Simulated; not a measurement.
# HfLi2F5, r2SCAN: a self-consistent calculation at fixed positions

Program: an electronic-structure code (development build), plane waves with its own PAW datasets. The cell is a crystal's, with a point defect. It was generated, and needn't be a real material.

## Input

Lengths are in Å, energies in eV and positions fractional. Keys for the starting density, mixing and convergence are left out.

```yaml
crystal:
  lattice:
    - [2.574705, 4.35389, -0.000324]
    - [-2.514498, 4.319129, -0.03889]
    - [0.036008, -0.021139, 4.558573]
  atoms:
    - { symbol: Hf, position: [0.008463, 0.994905, 0.99931] }
    - { symbol: Li, position: [0.334022, 0.333545, 0.512317] }
    - { symbol: Li, position: [0.706673, 0.614317, 0.500191] }
    - { symbol: F, position: [0.978367, 0.320259, 0.255521] }
    - { symbol: F, position: [0.317351, 0.661477, 0.239178] }
    - { symbol: F, position: [0.644172, 0.346702, 0.746786] }
    - { symbol: F, position: [0.323262, 0.009119, 0.732696] }
    - { symbol: F, position: [0.006894, 0.689841, 0.745356] }
kpoints:
  mp_grid: { grid: [4, 4, 4], shift: [0.0, 0.0, 0.0] }
magnetization:
  spin_polarized: false
scf:
  occupations: { method: fermi_dirac, width: 0.0306 }
  lower_state_search: "off"
hamiltonian:
  pseudopotentials: { kind: paw }
  xc: r2scan
basis:
  ecutwfc: 500
```

## Result

- Free energy: -20203.1519 eV per cell, -2525.3940 eV per atom (its zero depends on the PAW datasets)
- Energy extrapolated to zero smearing: -20203.1489 eV per cell
- Valence electrons: 67
- k-points at the start of the run: 36
- Spin: not polarised

Electrons near each atom are the smooth valence density's integral over a sphere (radii in Å: Hf 1.40, Li 1.40, F 0.96). The spheres may overlap, only waves up to 11 Å⁻¹ are summed, and the values aren't ionic charges.

| Atom | Electrons |
|---|---|
| Hf 1 | 24.40 |
| Li 2 | 3.34 |
| Li 3 | 3.51 |
| F 4 | 6.82 |
| F 5 | 6.78 |
| F 6 | 6.76 |
| F 7 | 6.77 |
| F 8 | 6.83 |

Long-wave Fourier components of the smooth valence density, as its integral over the cell times exp(-iG·r), in electrons:

| h k l | d, Å | Re | Im |
|---|---|---|---|
| 0 0 1 | 4.558 | 15.8 | 6.56 |
| 1 0 0 | 4.415 | 22.2 | -6.66 |
| 0 1 0 | 4.362 | 12.4 | 0.18 |
| 1 1 0 | 4.336 | 24.1 | -4.75 |
| 1 0 1 | 3.185 | 15.8 | -4.70 |
| 0 1 -1 | 3.180 | 20.1 | -4.16 |
| 1 0 -1 | 3.158 | 22.4 | 2.60 |
| 1 1 -1 | 3.156 | 25.6 | 3.16 |
| 1 1 1 | 3.127 | 14.6 | -2.50 |
| 0 1 1 | 3.123 | 19.0 | 7.03 |
| 1 -1 0 | 2.544 | 7.52 | -7.84 |
| 2 1 0 | 2.529 | 8.91 | 1.46 |
| 1 2 0 | 2.499 | 2.68 | -3.53 |
| 0 0 2 | 2.279 | -5.44 | -1.91 |

This state isn't known to be the ground state.
